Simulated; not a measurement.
# SnCs2Cl6, a composed functional: a self-consistent calculation at fixed positions

Program: an electronic-structure code (development build), plane waves with its own PAW datasets. The cell matches entry 1010176 of the Crystallography Open Database, at 1.030 times its volume per atom.

## Input

Lengths are in Å, energies in eV and positions fractional. Keys for the starting density, mixing and convergence are left out.

```yaml
crystal:
  lattice:
    - [0.0, 5.22451904, 5.22451904]
    - [5.22451904, 0.0, 5.22451904]
    - [5.22451904, 5.22451904, 0.0]
  atoms:
    - { symbol: Sn, position: [0.0, 0.0, 0.0] }
    - { symbol: Cs, position: [0.25, 0.25, 0.25] }
    - { symbol: Cs, position: [0.75, 0.75, 0.75] }
    - { symbol: Cl, position: [0.765, 0.235, 0.235] }
    - { symbol: Cl, position: [0.235, 0.765, 0.235] }
    - { symbol: Cl, position: [0.235, 0.765, 0.765] }
    - { symbol: Cl, position: [0.765, 0.235, 0.765] }
    - { symbol: Cl, position: [0.235, 0.235, 0.765] }
    - { symbol: Cl, position: [0.765, 0.765, 0.235] }
kpoints:
  mp_grid: { grid: [3, 3, 3], shift: [0.0, 0.0, 0.0] }
magnetization:
  spin_polarized: false
scf:
  occupations: { method: gaussian, width: 0.0717 }
  lower_state_search: "off"
hamiltonian:
  pseudopotentials: { kind: paw }
  xc: { exchange: r2scan, correlation: pbesol }
basis:
  ecutwfc: 500
```

## Result

- Free energy: -23975.6420 eV per cell, -2663.9602 eV per atom (its zero depends on the PAW datasets)
- Energy extrapolated to zero smearing: -23975.6420 eV per cell
- Valence electrons: 74
- k-points at the start of the run: 4
- Spin: not polarised

Electrons near each atom are the smooth valence density's integral over a sphere (radii in Å: Sn 1.40, Cs 1.40, Cl 1.28). The spheres may overlap, only waves up to 11 Å⁻¹ are summed, and the values aren't ionic charges.

| Atom | Electrons |
|---|---|
| Sn 1 | 12.17 |
| Cs 2 | 6.68 |
| Cs 3 | 6.68 |
| Cl 4 | 6.26 |
| Cl 5 | 6.26 |
| Cl 6 | 6.26 |
| Cl 7 | 6.26 |
| Cl 8 | 6.26 |
| Cl 9 | 6.26 |

Long-wave Fourier components of the smooth valence density, as its integral over the cell times exp(-iG·r), in electrons:

| h k l | d, Å | Re | Im |
|---|---|---|---|
| 0 0 1 | 6.033 | 15.0 | 0.00 |
| 0 1 0 | 6.033 | 15.0 | 0.00 |
| 1 0 0 | 6.033 | 15.0 | 0.00 |
| 1 1 1 | 6.033 | 15.0 | 0.00 |
| 0 1 1 | 5.224 | 10.6 | 0.00 |
| 1 0 1 | 5.224 | 10.6 | 0.00 |
| 1 1 0 | 5.224 | 10.6 | 0.00 |
| 0 1 -1 | 3.694 | 8.97 | 0.00 |
| 1 0 -1 | 3.694 | 8.97 | 0.00 |
| 1 1 2 | 3.694 | 8.97 | 0.00 |
| 1 2 1 | 3.694 | 8.97 | 0.00 |
| 1 -1 0 | 3.694 | 8.97 | 0.00 |
| 2 1 1 | 3.694 | 8.97 | 0.00 |
| 0 1 2 | 3.151 | 7.60 | 0.00 |

This state isn't known to be the ground state.
